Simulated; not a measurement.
# F6MoNa, r2SCAN: a self-consistent calculation at fixed positions

Program: an electronic-structure code (development build), plane waves with its own PAW datasets. The cell is strained, with displaced atoms. It was generated, and needn't be a real material.

## Input

Lengths are in Å, energies in eV and positions fractional. Keys for the starting density, mixing and convergence are left out.

```yaml
crystal:
  lattice:
    - [-0.009686, 4.214846, 4.2001]
    - [4.075418, -0.036102, 4.226515]
    - [4.067748, 4.233592, -0.028432]
  atoms:
    - { symbol: F, position: [0.797257, 0.240265, 0.150065] }
    - { symbol: F, position: [0.208271, 0.78701, 0.214744] }
    - { symbol: F, position: [0.155007, 0.808997, 0.796125] }
    - { symbol: F, position: [0.787279, 0.238802, 0.745652] }
    - { symbol: F, position: [0.227801, 0.221938, 0.806264] }
    - { symbol: F, position: [0.809597, 0.769168, 0.2335] }
    - { symbol: Mo, position: [0.969472, 0.995372, 0.01567] }
    - { symbol: Na, position: [0.475913, 0.477354, 0.528839] }
kpoints:
  mp_grid: { grid: [4, 4, 4], shift: [0.0, 0.0, 0.0] }
magnetization:
  spin_polarized: false
scf:
  occupations: { method: tetrahedron }
  lower_state_search: "off"
hamiltonian:
  pseudopotentials: { kind: paw }
  xc: r2scan
basis:
  ecutwfc: 500
```

## Result

- Free energy: -11315.4548 eV per cell, -1414.4319 eV per atom (its zero depends on the PAW datasets)
- Valence electrons: 65
- k-points at the start of the run: 36
- Spin: not polarised

Electrons near each atom are the smooth valence density's integral over a sphere (radii in Å: F 0.96, Mo 1.40, Na 1.40). The spheres may overlap, only waves up to 11 Å⁻¹ are summed, and the values aren't ionic charges.

| Atom | Electrons |
|---|---|
| F 1 | 7.03 |
| F 2 | 6.79 |
| F 3 | 6.94 |
| F 4 | 6.77 |
| F 5 | 6.76 |
| F 6 | 6.95 |
| Mo 7 | 16.10 |
| Na 8 | 8.29 |

Long-wave Fourier components of the smooth valence density, as the integral over the cell of the density times exp(-iG·r), in electrons:

| h k l | d, Å | Re | Im |
|---|---|---|---|
| 0 1 0 | 4.853 | 9.37 | -1.48 |
| 0 0 1 | 4.841 | 12.5 | 1.37 |
| 1 0 0 | 4.814 | 14.5 | 1.10 |
| 1 1 1 | 4.799 | 10.2 | 0.44 |
| 1 0 1 | 4.242 | 29.2 | -0.10 |
| 1 1 0 | 4.227 | 29.5 | 4.37 |
| 0 1 1 | 4.076 | 32.1 | -1.74 |
| 0 1 -1 | 3.014 | 3.18 | 0.35 |
| 2 1 1 | 2.975 | 4.16 | 9.86 |
| 1 -1 0 | 2.945 | 6.46 | -3.83 |
| 1 0 -1 | 2.935 | 7.65 | 3.13 |
| 1 2 1 | 2.934 | 4.70 | 4.37 |
| 1 1 2 | 2.933 | 6.04 | -8.52 |
| 1 -1 1 | 2.559 | -1.49 | 1.03 |

This state isn't known to be the ground state.
